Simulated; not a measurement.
# Dy4C2O6, a composed functional: a self-consistent calculation at fixed positions

Program: an electronic-structure code (development build), plane waves with its own PAW datasets. The cell is a known structure type with other elements put in, at an estimated volume. It was generated, and needn't be a real material.

## Input

Lengths are in Å, energies in eV and positions fractional. Keys for the starting density, mixing and convergence are left out.

```yaml
crystal:
  lattice:
    - [4.830561, 2.876323, 0.0]
    - [4.830561, -2.876323, 0.0]
    - [2.988912, 0.0, -6.505235]
  atoms:
    - { symbol: Dy, position: [0.6398, 0.7512, 0.1688] }
    - { symbol: Dy, position: [0.2488, 0.3602, 0.3312] }
    - { symbol: Dy, position: [0.3602, 0.2488, 0.8312] }
    - { symbol: Dy, position: [0.7512, 0.6398, 0.6688] }
    - { symbol: C, position: [0.0676, 0.9324, 0.75] }
    - { symbol: C, position: [0.9324, 0.0676, 0.25] }
    - { symbol: O, position: [0.3231, 0.6769, 0.75] }
    - { symbol: O, position: [0.6769, 0.3231, 0.25] }
    - { symbol: O, position: [0.0834, 0.2102, 0.6864] }
    - { symbol: O, position: [0.7898, 0.9166, 0.8136] }
    - { symbol: O, position: [0.9166, 0.7898, 0.3136] }
    - { symbol: O, position: [0.2102, 0.0834, 0.1864] }
kpoints:
  mp_grid: { grid: [4, 4, 3], shift: [0.5, 0.5, 0.5] }
magnetization:
  spin_polarized: false
scf:
  occupations: { method: fermi_dirac }
  lower_state_search: "off"
hamiltonian:
  pseudopotentials: { kind: paw }
  xc: { exchange: { rpbe: 0.3, slater: 0.7 }, correlation: pbesol }
basis:
  ecutwfc: 420
```

## Result

- Free energy: -45476.8825 eV per cell, -3789.7402 eV per atom (its zero depends on the PAW datasets)
- Energy extrapolated to zero smearing: -45475.5685 eV per cell
- Valence electrons: 124
- k-points at the start of the run: 16
- Spin: not polarised

Electrons near each atom are the smooth valence density's integral over a sphere (radii in Å: Dy 1.40, C 1.06, O 0.95). The spheres may overlap, only waves up to 11 Å⁻¹ are summed, and the values aren't ionic charges.

| Atom | Electrons |
|---|---|
| Dy 1 | 18.20 |
| Dy 2 | 18.20 |
| Dy 3 | 18.20 |
| Dy 4 | 18.20 |
| C 5 | 4.26 |
| C 6 | 4.26 |
| O 7 | 5.75 |
| O 8 | 5.75 |
| O 9 | 5.74 |
| O 10 | 5.74 |
| O 11 | 5.74 |
| O 12 | 5.74 |

Long-wave Fourier components of the smooth valence density, as its integral over the cell times exp(-iG·r), in electrons:

| h k l | d, Å | Re | Im |
|---|---|---|---|
| 0 1 0 | 4.812 | -7.84 | 0.00 |
| 1 0 0 | 4.812 | -7.84 | 0.00 |
| 1 1 0 | 4.389 | -38.0 | 0.00 |
| 0 1 1 | 4.377 | 11.5 | 0.00 |
| 1 0 1 | 4.377 | -11.5 | 0.00 |
| 0 1 -1 | 3.504 | 12.1 | 0.00 |
| 1 0 -1 | 3.504 | -12.1 | 0.00 |
| 1 1 2 | 3.372 | -30.8 | 0.00 |
| 0 0 2 | 3.253 | -54.5 | 0.00 |
| 0 1 2 | 3.036 | 31.3 | 0.00 |
| 1 0 2 | 3.036 | 31.3 | 0.00 |
| 1 -1 0 | 2.876 | 47.3 | 0.00 |
| 1 2 1 | 2.809 | -30.7 | 0.00 |
| 2 1 1 | 2.809 | 30.7 | 0.00 |

This state isn't known to be the ground state.
